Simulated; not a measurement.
# Ag2Ge2Pt2, a composed functional: a self-consistent calculation at fixed positions

Program: an electronic-structure code (development build), plane waves with its own PAW datasets. The cell is a known structure type with other elements put in, at an estimated volume. It was generated, and needn't be a real material.

## Input

Lengths are in Å, energies in eV and positions fractional. Keys for the starting density, mixing and convergence are left out.

```yaml
crystal:
  lattice:
    - [2.039122, 3.531862, 0.0]
    - [-2.039122, 3.531862, 0.0]
    - [0.0, 0.0, 7.507118]
  atoms:
    - { symbol: Ag, position: [0.3333, 0.3334, 0.25] }
    - { symbol: Ag, position: [0.6666, 0.6667, 0.75] }
    - { symbol: Ge, position: [0.3333, 0.3334, 0.75] }
    - { symbol: Ge, position: [0.6666, 0.6667, 0.25] }
    - { symbol: Pt, position: [0.0, 0.0, 0.0] }
    - { symbol: Pt, position: [0.0, 0.0, 0.5] }
kpoints:
  mp_grid: { grid: [3, 3, 2], shift: [0, 0, 0] }
magnetization:
  spin_polarized: false
scf:
  occupations: { method: fermi_dirac }
hamiltonian:
  pseudopotentials: { kind: paw }
  xc:
    exchange: pbe
    correlation: pbe
    exx: { coeff: 0.373, omega: 0.163 }
basis:
  ecutwfc: 420
```

## Result

The hybrid ran on the mesh above. Its free energy and density were then corrected to a 5×5×3 mesh, by adding the change that a PBE run showed between the two meshes.

- Free energy: -48833.1954 eV per cell, -8138.8659 eV per atom (its zero depends on the PAW datasets)
- Valence electrons: 102
- k-points at the start of the run: 8
- Spin: not polarised

Electrons near each atom are the smooth valence density's integral over a sphere (radii in Å: Ag 1.40, Ge 1.40, Pt 1.40). The spheres may overlap, only waves up to 11 Å⁻¹ are summed, and the values aren't ionic charges.

| Atom | Electrons |
|---|---|
| Ag 1 | 18.41 |
| Ag 2 | 18.41 |
| Ge 3 | 13.03 |
| Ge 4 | 13.03 |
| Pt 5 | 16.80 |
| Pt 6 | 16.80 |

Long-wave Fourier components of the smooth valence density, as its integral over the cell times exp(-iG·r), in electrons:

| h k l | d, Å | Re | Im |
|---|---|---|---|
| 0 0 2 | 3.754 | -24.4 | 0.00 |
| 0 1 0 | 3.532 | 0.45 | 0.01 |
| 1 0 0 | 3.532 | 0.45 | -0.01 |
| 1 1 0 | 3.532 | 0.47 | 0.00 |
| 0 1 1 | 3.196 | -5.63 | 0.00 |
| 0 1 -1 | 3.196 | 5.63 | 0.00 |
| 1 0 1 | 3.196 | -5.63 | 0.00 |
| 1 0 -1 | 3.196 | 5.63 | 0.00 |
| 1 1 1 | 3.196 | 5.63 | 0.00 |
| 1 1 -1 | 3.196 | -5.63 | 0.00 |
| 0 1 2 | 2.572 | 38.4 | -0.01 |
| 0 1 -2 | 2.572 | 38.4 | -0.01 |
| 1 0 2 | 2.572 | 38.4 | 0.01 |
| 1 0 -2 | 2.572 | 38.4 | 0.01 |

This state isn't known to be the ground state.
